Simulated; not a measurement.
# Sr4Ga4H4Si4, PBE: a self-consistent calculation at fixed positions

Program: an electronic-structure code (development build), plane waves with its own PAW datasets. The cell is a slab in vacuum. It was generated, and needn't be a real material.

## Input

Lengths are in Å, energies in eV and positions fractional. Keys for the starting density, mixing and convergence are left out.

```yaml
crystal:
  lattice:
    - [4.158804, 0.0, 0.0]
    - [2.033285, 3.607929, 0.0]
    - [0.0, 0.0, 32.594535]
  atoms:
    - { symbol: Sr, position: [0.011455, 0.007557, 0.124143] }
    - { symbol: Sr, position: [0.010437, 0.01852, 0.271428] }
    - { symbol: Sr, position: [0.054539, 0.01337, 0.417895] }
    - { symbol: Sr, position: [0.058158, 0.98074, 0.57972] }
    - { symbol: Ga, position: [0.650949, 0.637525, 0.042246] }
    - { symbol: Ga, position: [0.675724, 0.719792, 0.199405] }
    - { symbol: Ga, position: [0.748283, 0.666662, 0.344202] }
    - { symbol: Ga, position: [0.720467, 0.684202, 0.502609] }
    - { symbol: H, position: [0.702269, 0.696196, 0.104489] }
    - { symbol: H, position: [0.647416, 0.680937, 0.252371] }
    - { symbol: H, position: [0.678682, 0.708575, 0.412048] }
    - { symbol: H, position: [0.711833, 0.750097, 0.558451] }
    - { symbol: Si, position: [0.415285, 0.292138, 0.033666] }
    - { symbol: Si, position: [0.314821, 0.349558, 0.180174] }
    - { symbol: Si, position: [0.387856, 0.309544, 0.336572] }
    - { symbol: Si, position: [0.422572, 0.341647, 0.484309] }
kpoints:
  mp_grid: { grid: [5, 5, 1], shift: [0.5, 0.5, 0.0] }
magnetization:
  spin_polarized: false
scf:
  occupations: { method: fermi_dirac }
  lower_state_search: "off"
hamiltonian:
  pseudopotentials: { kind: paw }
  xc: pbe
basis:
  ecutwfc: 420
```

## Result

- Free energy: -31918.0558 eV per cell, -1994.8785 eV per atom (its zero depends on the PAW datasets)
- Energy extrapolated to zero smearing: -31917.9699 eV per cell
- Valence electrons: 112
- k-points at the start of the run: 13
- Spin: not polarised

Electrons near each atom are the smooth valence density's integral over a sphere (radii in Å: Sr 1.40, Ga 1.40, H 0.66, Si 1.40). The spheres may overlap, only waves up to 11 Å⁻¹ are summed, and the values aren't ionic charges.

| Atom | Electrons |
|---|---|
| Sr 1 | 8.09 |
| Sr 2 | 8.08 |
| Sr 3 | 8.07 |
| Sr 4 | 8.00 |
| Ga 5 | 12.24 |
| Ga 6 | 12.27 |
| Ga 7 | 12.23 |
| Ga 8 | 12.20 |
| H 9 | 0.62 |
| H 10 | 0.68 |
| H 11 | 0.64 |
| H 12 | 0.68 |
| Si 13 | 3.33 |
| Si 14 | 3.39 |
| Si 15 | 3.43 |
| Si 16 | 3.32 |

Long-wave Fourier components of the smooth valence density, as the integral over the cell of the density times exp(-iG·r), in electrons:

| h k l | d, Å | Re | Im |
|---|---|---|---|
| 0 0 1 | 32.594 | -16.6 | -53.1 |
| 0 0 2 | 16.297 | 13.2 | -10.6 |
| 0 0 3 | 10.865 | -6.57 | -4.44 |
| 0 0 4 | 8.149 | 6.56 | -14.5 |
| 0 0 5 | 6.519 | 3.18 | 1.40 |
| 0 0 6 | 5.432 | 10.4 | -18.5 |
| 0 0 7 | 4.656 | -10.9 | -17.3 |
| 0 0 8 | 4.074 | -3.19 | 0.49 |
| 1 0 0 | 3.623 | 3.15 | 30.7 |
| 0 0 9 | 3.622 | -5.70 | -8.98 |
| 0 1 0 | 3.608 | 1.01 | 31.4 |
| 1 0 1 | 3.601 | 6.46 | -3.33 |
| 1 0 -1 | 3.601 | -26.7 | -1.76 |
| 0 1 1 | 3.586 | 8.97 | -4.33 |

This state isn't known to be the ground state.
